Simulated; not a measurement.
# W3Al6, BLYP: a self-consistent calculation at fixed positions

Program: an electronic-structure code (development build), plane waves with its own PAW datasets. The cell is strained, with displaced atoms. It was generated, and needn't be a real material.

## Input

Lengths are in Å, energies in eV and positions fractional. Keys for the starting density, mixing and convergence are left out.

```yaml
crystal:
  lattice:
    - [4.799761, -0.005005, -0.027838]
    - [-2.404215, 4.225565, -0.024309]
    - [-0.038777, -0.061487, 6.531621]
  atoms:
    - { symbol: W, position: [0.551716, 0.564501, 0.17788] }
    - { symbol: W, position: [0.010731, 0.532307, 0.83488] }
    - { symbol: W, position: [0.459831, 0.898312, 0.506255] }
    - { symbol: Al, position: [0.805022, 0.176456, 0.150548] }
    - { symbol: Al, position: [0.684126, 0.829869, 0.815524] }
    - { symbol: Al, position: [0.885323, 0.712314, 0.521827] }
    - { symbol: Al, position: [0.208833, 0.900924, 0.139872] }
    - { symbol: Al, position: [0.329782, 0.179085, 0.814498] }
    - { symbol: Al, position: [0.158283, 0.315922, 0.478493] }
kpoints:
  mp_grid: { grid: [4, 4, 3], shift: [0.0, 0.0, 0.0] }
magnetization:
  spin_polarized: false
scf:
  occupations: { method: methfessel_paxton, width: 0.0696 }
  lower_state_search: "off"
hamiltonian:
  pseudopotentials: { kind: paw }
  xc: blyp
basis:
  ecutwfc: 420
```

## Result

- Free energy: -34467.7130 eV per cell, -3829.7459 eV per atom (its zero depends on the PAW datasets)
- Energy extrapolated to zero smearing: -34467.7129 eV per cell
- Valence electrons: 60
- k-points at the start of the run: 26
- Spin: not polarised

Electrons near each atom are the smooth valence density's integral over a sphere (radii in Å: W 1.40, Al 1.40). The spheres may overlap, only waves up to 11 Å⁻¹ are summed, and the values aren't ionic charges.

| Atom | Electrons |
|---|---|
| W 1 | 12.59 |
| W 2 | 12.69 |
| W 3 | 12.79 |
| Al 4 | 2.59 |
| Al 5 | 2.85 |
| Al 6 | 2.92 |
| Al 7 | 2.63 |
| Al 8 | 2.55 |
| Al 9 | 2.61 |

Long-wave Fourier components of the smooth valence density, as its integral over the cell times exp(-iG·r), in electrons:

| h k l | d, Å | Re | Im |
|---|---|---|---|
| 0 0 1 | 6.530 | -0.55 | 0.63 |
| 0 1 0 | 4.223 | -8.84 | 11.7 |
| 1 -1 0 | 4.177 | -7.58 | 2.81 |
| 1 0 0 | 4.169 | -7.77 | -0.21 |
| 0 1 -1 | 3.576 | -14.1 | -3.11 |
| 1 0 -1 | 3.545 | 5.24 | -10.2 |
| 1 -1 -1 | 3.520 | 4.69 | 9.99 |
| 1 -1 1 | 3.517 | 7.99 | -17.4 |
| 0 1 1 | 3.516 | -12.3 | -3.04 |
| 1 0 1 | 3.483 | 10.8 | 16.6 |
| 0 0 2 | 3.265 | -0.78 | -0.34 |
| 0 1 -2 | 2.606 | 9.77 | 3.04 |
| 1 0 -2 | 2.595 | -6.74 | -12.7 |
| 1 -1 -2 | 2.574 | -7.40 | 11.4 |

This state isn't known to be the ground state.
